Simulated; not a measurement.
# H8Na2Ga2, PBE: a self-consistent calculation at fixed positions

Program: an electronic-structure code (development build), plane waves with its own PAW datasets. The cell is a slab in vacuum. It was generated, and needn't be a real material.

## Input

Lengths are in Å, energies in eV and positions fractional. Keys for the starting density, mixing and convergence are left out.

```yaml
crystal:
  lattice:
    - [4.83062, 0.0, 0.0]
    - [0.403154, -4.815074, 0.0]
    - [0.0, 0.0, 22.78059028]
  atoms:
    - { symbol: H, position: [0.215165, 0.190688, 0.62444669] }
    - { symbol: H, position: [0.802776, 0.855696, 0.46861593] }
    - { symbol: H, position: [0.178556, 0.193514, 0.46314274] }
    - { symbol: H, position: [0.795936, 0.812526, 0.62687534] }
    - { symbol: H, position: [0.283962, 0.735119, 0.57061851] }
    - { symbol: H, position: [0.659378, 0.318437, 0.41458014] }
    - { symbol: H, position: [0.699994, 0.31428, 0.51901311] }
    - { symbol: H, position: [0.307979, 0.69899, 0.37312466] }
    - { symbol: Na, position: [0.619164, 0.367817, 0.62039544] }
    - { symbol: Na, position: [0.372731, 0.673478, 0.4653472] }
    - { symbol: Ga, position: [0.181687, 0.839275, 0.62576221] }
    - { symbol: Ga, position: [0.856826, 0.139148, 0.45939682] }
kpoints:
  mp_grid: { grid: [4, 4, 1], shift: [0.5, 0.5, 0.0] }
magnetization:
  spin_polarized: false
scf:
  occupations: { method: fermi_dirac }
  lower_state_search: "off"
hamiltonian:
  pseudopotentials: { kind: paw }
  xc: pbe
efield:
  axis: 3
  dipole_correction: true
basis:
  ecutwfc: 420
```

## Result

- Free energy: -10661.8172 eV per cell, -888.4848 eV per atom (its zero depends on the PAW datasets)
- Energy extrapolated to zero smearing: -10661.7171 eV per cell
- Valence electrons: 52
- k-points at the start of the run: 8
- Spin: not polarised

Electrons near each atom are the smooth valence density's integral over a sphere (radii in Å: H 0.66, Na 1.40, Ga 1.40). The spheres may overlap, only waves up to 11 Å⁻¹ are summed, and the values aren't ionic charges.

| Atom | Electrons |
|---|---|
| H 1 | 0.64 |
| H 2 | 0.76 |
| H 3 | 0.67 |
| H 4 | 0.60 |
| H 5 | 0.76 |
| H 6 | 0.65 |
| H 7 | 0.65 |
| H 8 | 0.49 |
| Na 9 | 8.19 |
| Na 10 | 8.21 |
| Ga 11 | 12.21 |
| Ga 12 | 12.60 |

Long-wave Fourier components of the smooth valence density, as the integral over the cell of the density times exp(-iG·r), in electrons:

| h k l | d, Å | Re | Im |
|---|---|---|---|
| 0 0 1 | 22.781 | -43.5 | 10.3 |
| 0 0 2 | 11.390 | 23.0 | -11.7 |
| 0 0 3 | 7.593 | -1.88 | 1.25 |
| 0 0 4 | 5.695 | -9.63 | 15.9 |
| 0 1 0 | 4.815 | 4.62 | 1.91 |
| 1 0 0 | 4.814 | 0.31 | -1.68 |
| 0 1 1 | 4.711 | -7.61 | -0.33 |
| 0 1 -1 | 4.711 | -0.46 | -0.79 |
| 1 0 1 | 4.710 | 4.16 | -0.56 |
| 1 0 -1 | 4.710 | -4.95 | 0.66 |
| 0 0 5 | 4.556 | 8.34 | -30.7 |
| 0 1 2 | 4.435 | 7.90 | -1.94 |
| 0 1 -2 | 4.435 | -2.55 | -2.88 |
| 1 0 2 | 4.434 | -6.10 | 4.99 |

This state isn't known to be the ground state.
